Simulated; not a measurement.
# Cu2Al2Br8, PBE with spin-orbit coupling: a self-consistent calculation at fixed positions

Program: an electronic-structure code (development build), plane waves with its own PAW datasets. The cell matches entry 4322712 of the Crystallography Open Database, at 0.986 times its volume per atom.

## Input

Lengths are in Å, energies in eV and positions fractional. Keys for the starting density, mixing and convergence are left out.

```yaml
crystal:
  lattice:
    - [5.705263, 0.0, 0.0]
    - [0.0, 5.705263, 0.0]
    - [0.0, 0.0, 10.55495]
  atoms:
    - { symbol: Cu, position: [0.5, 0.5, 0.5] }
    - { symbol: Cu, position: [0.5, 0.5, 0.0] }
    - { symbol: Al, position: [0.5, 0.0, 0.25] }
    - { symbol: Al, position: [0.0, 0.5, 0.75] }
    - { symbol: Br, position: [0.74091, 0.22883, 0.37257] }
    - { symbol: Br, position: [0.22883, 0.25909, 0.62743] }
    - { symbol: Br, position: [0.25909, 0.77117, 0.37257] }
    - { symbol: Br, position: [0.77117, 0.74091, 0.62743] }
    - { symbol: Br, position: [0.74091, 0.77117, 0.12743] }
    - { symbol: Br, position: [0.22883, 0.74091, 0.87257] }
    - { symbol: Br, position: [0.25909, 0.22883, 0.12743] }
    - { symbol: Br, position: [0.77117, 0.25909, 0.87257] }
kpoints:
  mp_grid: { grid: [3, 3, 2], shift: [0.0, 0.0, 0.0] }
magnetization:
  noncollinear: true
  spin_orbit: true
scf:
  occupations: { method: methfessel_paxton, width: 0.0809 }
hamiltonian:
  pseudopotentials: { kind: paw_fr }
  xc: pbe
basis:
  ecutwfc: 420
```

## Result

- Free energy: -36604.4903 eV per cell, -3050.3742 eV per atom (its zero depends on the PAW datasets)
- Energy extrapolated to zero smearing: -36604.4903 eV per cell
- Valence electrons: 100
- k-points at the start of the run: 6
- Spin: spinor wavefunctions, with every site's spin moment under 0.01 μB

Electrons near each atom are the smooth valence density's integral over a sphere (radii in Å: Cu 1.40, Al 1.40, Br 1.40). The spheres may overlap, only waves up to 11 Å⁻¹ are summed, and the values aren't ionic charges.

| Atom | Electrons |
|---|---|
| Cu 1 | 18.43 |
| Cu 2 | 18.43 |
| Al 3 | 2.53 |
| Al 4 | 2.53 |
| Br 5 | 6.17 |
| Br 6 | 6.17 |
| Br 7 | 6.17 |
| Br 8 | 6.17 |
| Br 9 | 6.17 |
| Br 10 | 6.17 |
| Br 11 | 6.17 |
| Br 12 | 6.17 |

Long-wave Fourier components of the smooth valence density, as its integral over the cell times exp(-iG·r), in electrons:

| h k l | d, Å | Re | Im |
|---|---|---|---|
| 0 1 0 | 5.705 | -33.2 | 0.00 |
| 1 0 0 | 5.705 | -33.2 | 0.00 |
| 0 0 2 | 5.277 | 29.8 | 0.00 |
| 0 1 1 | 5.019 | 0.00 | -5.79 |
| 0 1 -1 | 5.019 | 0.00 | 5.79 |
| 1 0 1 | 5.019 | 0.00 | 5.79 |
| 1 0 -1 | 5.019 | 0.00 | -5.79 |
| 1 1 0 | 4.034 | 30.1 | 0.00 |
| 1 -1 0 | 4.034 | 30.1 | 0.00 |
| 0 1 2 | 3.874 | -31.9 | 0.00 |
| 0 1 -2 | 3.874 | -31.9 | 0.00 |
| 1 0 2 | 3.874 | -31.9 | 0.00 |
| 1 0 -2 | 3.874 | -31.9 | 0.00 |
| 1 1 2 | 3.205 | 31.2 | 25.3 |

This state isn't known to be the ground state.
